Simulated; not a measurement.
# YbS2, a composed functional: a self-consistent calculation at fixed positions

Program: an electronic-structure code (development build), plane waves with its own PAW datasets. The system is an isolated atom, molecule or cluster in a periodic box.

## Input

Lengths are in Å, energies in eV and positions fractional. Keys for the starting density, mixing and convergence are left out.

```yaml
crystal:
  lattice:
    - [14.079443, 0.0, 0.0]
    - [0.0, 14.079443, 0.0]
    - [0.0, 0.0, 14.079443]
  atoms:
    - { symbol: Yb, position: [0.5, 0.5, 0.5] }
    - { symbol: S, position: [0.5, 0.5, 0.691884848] }
    - { symbol: S, position: [0.5, 0.5, 0.308115152] }
kpoints:
  mp_grid: { grid: [1, 1, 1], shift: [0.0, 0.0, 0.0] }
magnetization:
  spin_polarized: false
scf:
  occupations: { method: fermi_dirac }
  lower_state_search: "off"
hamiltonian:
  pseudopotentials: { kind: paw }
  xc:
    exchange: { pbe: { weight: 1.0, kappa: 1.084, mu: 0.1958 } }
    correlation: pbe
basis:
  ecutwfc: 420
```

## Result

- Free energy: -15564.0945 eV per cell, -5188.0315 eV per atom (its zero depends on the PAW datasets)
- Energy extrapolated to zero smearing: -15563.8715 eV per cell
- Valence electrons: 36
- k-points at the start of the run: 1
- Spin: not polarised

Electrons near each atom are the smooth valence density's integral over a sphere (radii in Å: Yb 1.40, S 1.32). The spheres may overlap, only waves up to 11 Å⁻¹ are summed, and the values aren't ionic charges.

| Atom | Electrons |
|---|---|
| Yb 1 | 21.89 |
| S 2 | 5.01 |
| S 3 | 5.01 |

Long-wave Fourier components of the smooth valence density, as its integral over the cell times exp(-iG·r), in electrons:

| h k l | d, Å | Re | Im |
|---|---|---|---|
| 0 0 1 | 14.079 | -27.1 | 0.00 |
| 0 1 0 | 14.079 | -35.0 | 0.00 |
| 1 0 0 | 14.079 | -35.0 | 0.00 |
| 0 1 1 | 9.956 | 26.5 | 0.00 |
| 0 1 -1 | 9.956 | 26.5 | 0.00 |
| 1 0 1 | 9.956 | 26.5 | 0.00 |
| 1 0 -1 | 9.956 | 26.5 | 0.00 |
| 1 1 0 | 9.956 | 34.1 | 0.00 |
| 1 -1 0 | 9.956 | 34.1 | 0.00 |
| 1 1 1 | 8.129 | -26.0 | 0.00 |
| 1 1 -1 | 8.129 | -26.0 | 0.00 |
| 1 -1 1 | 8.129 | -26.0 | 0.00 |
| 1 -1 -1 | 8.129 | -26.0 | 0.00 |
| 0 0 2 | 7.040 | 13.2 | 0.00 |

This state isn't known to be the ground state.
